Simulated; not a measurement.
# Ge3Zn3Li3, r2SCAN: a self-consistent calculation at fixed positions

Program: an electronic-structure code (development build), plane waves with its own PAW datasets. The cell is strained, with displaced atoms. It was generated, and needn't be a real material.

## Input

Lengths are in Å, energies in eV and positions fractional. Keys for the starting density, mixing and convergence are left out.

```yaml
crystal:
  lattice:
    - [2.058019, 3.733616, 0.00681]
    - [-2.197779, 3.814306, 0.028498]
    - [-0.047485, 0.044632, 9.464036]
  atoms:
    - { symbol: Ge, position: [0.031244, 0.982438, 0.967824] }
    - { symbol: Zn, position: [0.995527, 0.014822, 0.300523] }
    - { symbol: Zn, position: [0.924609, 0.990577, 0.711995] }
    - { symbol: Li, position: [0.271382, 0.312131, 0.488051] }
    - { symbol: Zn, position: [0.67556, 0.617622, 0.996864] }
    - { symbol: Li, position: [0.326008, 0.309093, 0.121654] }
    - { symbol: Li, position: [0.296277, 0.323166, 0.852935] }
    - { symbol: Ge, position: [0.660644, 0.636785, 0.376557] }
    - { symbol: Ge, position: [0.642985, 0.649564, 0.650981] }
kpoints:
  mp_grid: { grid: [5, 5, 2], shift: [0.5, 0.0, 0.0] }
magnetization:
  spin_polarized: false
scf:
  occupations: { method: fermi_dirac }
  lower_state_search: "off"
hamiltonian:
  pseudopotentials: { kind: paw }
  xc: r2scan
basis:
  ecutwfc: 500
```

## Result

- Free energy: -23502.6300 eV per cell, -2611.4033 eV per atom (its zero depends on the PAW datasets)
- Energy extrapolated to zero smearing: -23502.6018 eV per cell
- Valence electrons: 87
- k-points at the start of the run: 26
- Spin: not polarised

Electrons near each atom are the smooth valence density's integral over a sphere (radii in Å: Ge 1.40, Zn 1.40, Li 1.40). The spheres may overlap, only waves up to 11 Å⁻¹ are summed, and the values aren't ionic charges.

| Atom | Electrons |
|---|---|
| Ge 1 | 13.17 |
| Zn 2 | 11.22 |
| Zn 3 | 11.37 |
| Li 4 | 2.70 |
| Zn 5 | 11.37 |
| Li 6 | 2.60 |
| Li 7 | 2.78 |
| Ge 8 | 12.99 |
| Ge 9 | 13.00 |

Long-wave Fourier components of the smooth valence density, as the integral over the cell of the density times exp(-iG·r), in electrons:

| h k l | d, Å | Re | Im |
|---|---|---|---|
| 0 0 1 | 9.463 | 1.82 | 4.75 |
| 0 0 2 | 4.732 | 2.00 | 7.34 |
| 1 1 0 | 3.772 | 15.1 | -22.8 |
| 0 1 0 | 3.766 | 6.71 | 18.6 |
| 1 0 0 | 3.647 | 9.80 | 22.4 |
| 0 1 1 | 3.515 | 3.83 | -1.99 |
| 1 1 1 | 3.515 | 3.39 | 4.29 |
| 1 1 -1 | 3.493 | 10.4 | 2.58 |
| 0 1 -1 | 3.483 | 9.77 | -5.64 |
| 1 0 -1 | 3.408 | 12.0 | -6.51 |
| 1 0 1 | 3.399 | 4.42 | -6.43 |
| 0 0 3 | 3.155 | 41.3 | -0.86 |
| 0 1 2 | 2.966 | -10.0 | 6.68 |
| 1 1 2 | 2.963 | -3.67 | -4.17 |

This state isn't known to be the ground state.
